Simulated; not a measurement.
# Cl4S4Hg6, r2SCAN: a self-consistent calculation at fixed positions

Program: an electronic-structure code (development build), plane waves with its own PAW datasets. The cell is a slab in vacuum. It was generated, and needn't be a real material.

## Input

Lengths are in Å, energies in eV and positions fractional. Keys for the starting density, mixing and convergence are left out.

```yaml
crystal:
  lattice:
    - [7.738936, 0.0, 0.0]
    - [-2.21789, -7.410152, 0.0]
    - [0.0, 0.0, 13.306319]
  atoms:
    - { symbol: Cl, position: [0.197149, 0.839843, 0.199002] }
    - { symbol: Cl, position: [0.936502, 0.092484, 0.373474] }
    - { symbol: Cl, position: [0.665251, 0.265733, 0.163525] }
    - { symbol: Cl, position: [0.360243, 0.564643, 0.400698] }
    - { symbol: S, position: [0.4291, 0.082269, 0.429524] }
    - { symbol: S, position: [0.192605, 0.342688, 0.138042] }
    - { symbol: S, position: [0.686454, 0.760613, 0.168166] }
    - { symbol: S, position: [0.849098, 0.55026, 0.404512] }
    - { symbol: Hg, position: [0.559973, 0.888719, 0.307219] }
    - { symbol: Hg, position: [0.990893, 0.46908, 0.249748] }
    - { symbol: Hg, position: [0.133753, 0.837238, 0.425585] }
    - { symbol: Hg, position: [0.949347, 0.026131, 0.132909] }
    - { symbol: Hg, position: [0.347093, 0.250394, 0.282936] }
    - { symbol: Hg, position: [0.481564, 0.878878, 0.04964] }
kpoints:
  mp_grid: { grid: [3, 3, 1], shift: [0.0, 0.0, 0.0] }
magnetization:
  spin_polarized: false
scf:
  occupations: { method: fermi_dirac }
  lower_state_search: "off"
hamiltonian:
  pseudopotentials: { kind: paw }
  xc: r2scan
basis:
  ecutwfc: 500
```

## Result

- Free energy: -90927.4406 eV per cell, -6494.8172 eV per atom (its zero depends on the PAW datasets)
- Energy extrapolated to zero smearing: -90927.3475 eV per cell
- Valence electrons: 172
- k-points at the start of the run: 5
- Spin: not polarised

Electrons near each atom are the smooth valence density's integral over a sphere (radii in Å: Cl 1.28, S 1.32, Hg 1.40). The spheres may overlap, only waves up to 11 Å⁻¹ are summed, and the values aren't ionic charges.

| Atom | Electrons |
|---|---|
| Cl 1 | 6.18 |
| Cl 2 | 6.14 |
| Cl 3 | 6.16 |
| Cl 4 | 6.14 |
| S 5 | 5.17 |
| S 6 | 5.19 |
| S 7 | 5.19 |
| S 8 | 5.01 |
| Hg 9 | 18.47 |
| Hg 10 | 18.47 |
| Hg 11 | 18.43 |
| Hg 12 | 18.45 |
| Hg 13 | 18.48 |
| Hg 14 | 18.40 |

Long-wave Fourier components of the smooth valence density, as its integral over the cell times exp(-iG·r), in electrons:

| h k l | d, Å | Re | Im |
|---|---|---|---|
| 0 0 1 | 13.306 | -4.85 | -122 |
| 1 0 0 | 7.414 | 0.94 | -18.1 |
| 0 1 0 | 7.410 | 35.8 | 12.9 |
| 0 0 2 | 6.653 | -28.6 | 7.19 |
| 1 0 1 | 6.476 | -17.8 | 10.1 |
| 1 0 -1 | 6.476 | 1.73 | 20.3 |
| 0 1 1 | 6.474 | 8.92 | -21.4 |
| 0 1 -1 | 6.474 | 13.0 | 12.0 |
| 1 -1 0 | 6.206 | -15.4 | 9.83 |
| 1 -1 1 | 5.624 | 10.4 | 32.4 |
| 1 -1 -1 | 5.624 | -6.79 | 19.6 |
| 1 0 2 | 4.952 | 8.92 | -11.8 |
| 1 0 -2 | 4.952 | -22.8 | 5.36 |
| 0 1 2 | 4.951 | 8.68 | 16.9 |

This state isn't known to be the ground state.
